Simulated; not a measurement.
# In2La2Ru2, PBE: a self-consistent calculation at fixed positions

Program: an electronic-structure code (development build), plane waves with its own PAW datasets. The cell is a known structure type with other elements put in, at an estimated volume. It was generated, and needn't be a real material.

## Input

Lengths are in Å, energies in eV and positions fractional. Keys for the starting density, mixing and convergence are left out.

```yaml
crystal:
  lattice:
    - [4.3747, 0.0, 0.0]
    - [0.0, 4.3747, 0.0]
    - [0.0, 0.0, 7.353153]
  atoms:
    - { symbol: In, position: [0.25, 0.25, 0.175] }
    - { symbol: In, position: [0.75, 0.75, 0.825] }
    - { symbol: La, position: [0.25, 0.25, 0.679] }
    - { symbol: La, position: [0.75, 0.75, 0.321] }
    - { symbol: Ru, position: [0.75, 0.25, 0.0] }
    - { symbol: Ru, position: [0.25, 0.75, 0.0] }
kpoints:
  mp_grid: { grid: [4, 4, 3], shift: [0.5, 0.5, 0.5] }
magnetization:
  spin_polarized: false
scf:
  occupations: { method: fermi_dirac }
  lower_state_search: "off"
hamiltonian:
  pseudopotentials: { kind: paw }
  xc: pbe
basis:
  ecutwfc: 420
```

## Result

- Free energy: -35453.3842 eV per cell, -5908.8974 eV per atom (its zero depends on the PAW datasets)
- Energy extrapolated to zero smearing: -35453.2733 eV per cell
- Valence electrons: 80
- k-points at the start of the run: 6
- Spin: not polarised

Electrons near each atom are the smooth valence density's integral over a sphere (radii in Å: In 1.40, La 1.40, Ru 1.40). The spheres may overlap, only waves up to 11 Å⁻¹ are summed, and the values aren't ionic charges.

| Atom | Electrons |
|---|---|
| In 1 | 12.00 |
| In 2 | 12.00 |
| La 3 | 8.23 |
| La 4 | 8.23 |
| Ru 5 | 15.35 |
| Ru 6 | 15.35 |

Long-wave Fourier components of the smooth valence density, as its integral over the cell times exp(-iG·r), in electrons:

| h k l | d, Å | Re | Im |
|---|---|---|---|
| 0 0 1 | 7.353 | 32.3 | 0.00 |
| 0 1 1 | 3.760 | -6.07 | 0.00 |
| 0 1 -1 | 3.760 | 6.07 | 0.00 |
| 1 0 1 | 3.760 | -6.07 | 0.00 |
| 1 0 -1 | 3.760 | 6.07 | 0.00 |
| 0 0 2 | 3.677 | 5.30 | 0.00 |
| 1 1 0 | 3.093 | -4.05 | 0.00 |
| 1 -1 0 | 3.093 | 4.05 | 0.00 |
| 1 1 1 | 2.851 | 15.1 | 0.00 |
| 1 1 -1 | 2.851 | 15.1 | 0.00 |
| 1 -1 1 | 2.851 | -15.1 | 0.00 |
| 1 -1 -1 | 2.851 | -15.1 | 0.00 |
| 0 1 2 | 2.815 | -16.9 | 0.00 |
| 0 1 -2 | 2.815 | 16.9 | 0.00 |

This state isn't known to be the ground state.
